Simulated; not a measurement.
# Cl2Ni, B3LYP5: a self-consistent calculation at fixed positions

Program: an electronic-structure code (development build), plane waves with its own PAW datasets. The cell is a known structure type with other elements put in, at an estimated volume. It was generated, and needn't be a real material.

## Input

Lengths are in Å, energies in eV and positions fractional. Keys for the starting density, mixing and convergence are left out.

```yaml
crystal:
  lattice:
    - [1.776117, 3.076323, 0.0]
    - [-1.776117, 3.076323, 0.0]
    - [0.0, -2.050879, 5.793579]
  atoms:
    - { symbol: Cl, position: [0.273, 0.273, 0.819] }
    - { symbol: Cl, position: [0.727, 0.727, 0.181] }
    - { symbol: Ni, position: [0.0, 0.0, 0.0], spin: 2.0 }
kpoints:
  mp_grid: { grid: [6, 6, 3], shift: [0, 0, 0] }
magnetization:
  spin_polarized: true
scf:
  occupations: { method: fermi_dirac, width: 0.1479 }
hamiltonian:
  pseudopotentials: { kind: paw }
  xc: b3lyp5
basis:
  ecutwfc: 420
```

## Result

- Free energy: -8011.3422 eV per cell, -2670.4474 eV per atom (its zero depends on the PAW datasets)
- Energy extrapolated to zero smearing: -8011.3422 eV per cell
- Valence electrons: 32
- k-points at the start of the run: 34
- Spin: collinear
- Total spin moment of the cell: about 2.0 μB

Electrons near each atom are the smooth valence density's integral over a sphere (radii in Å: Cl 1.28, Ni 1.38). The spheres may overlap, only waves up to 11 Å⁻¹ are summed, and the values aren't ionic charges. The spin moments are the program's own, from other spheres that don't overlap.

| Atom | Electrons | Spin moment, μB |
|---|---|---|
| Cl 1 | 6.39 | 0.17 |
| Cl 2 | 6.39 | 0.17 |
| Ni 3 | 17.69 | 1.58 |

Long-wave Fourier components of the smooth valence density, as its integral over the cell times exp(-iG·r), in electrons:

| h k l | d, Å | Re | Im |
|---|---|---|---|
| 0 0 1 | 5.794 | 21.2 | 0.00 |
| 1 0 0 | 3.029 | 12.5 | 0.00 |
| 1 1 -1 | 3.029 | 12.5 | 0.00 |
| 0 1 0 | 3.029 | 12.5 | 0.00 |
| 1 0 -1 | 2.900 | 6.81 | 0.00 |
| 1 1 0 | 2.900 | 6.81 | 0.00 |
| 0 1 -1 | 2.900 | 6.81 | 0.00 |
| 0 0 2 | 2.897 | 9.06 | 0.00 |
| 1 0 1 | 2.511 | 16.6 | 0.00 |
| 1 1 -2 | 2.511 | 16.6 | 0.00 |
| 0 1 1 | 2.511 | 16.6 | 0.00 |
| 0 1 -2 | 2.304 | 8.74 | 0.00 |
| 1 0 -2 | 2.304 | 8.74 | 0.00 |
| 1 1 1 | 2.304 | 8.74 | 0.00 |

This state isn't known to be the ground state.
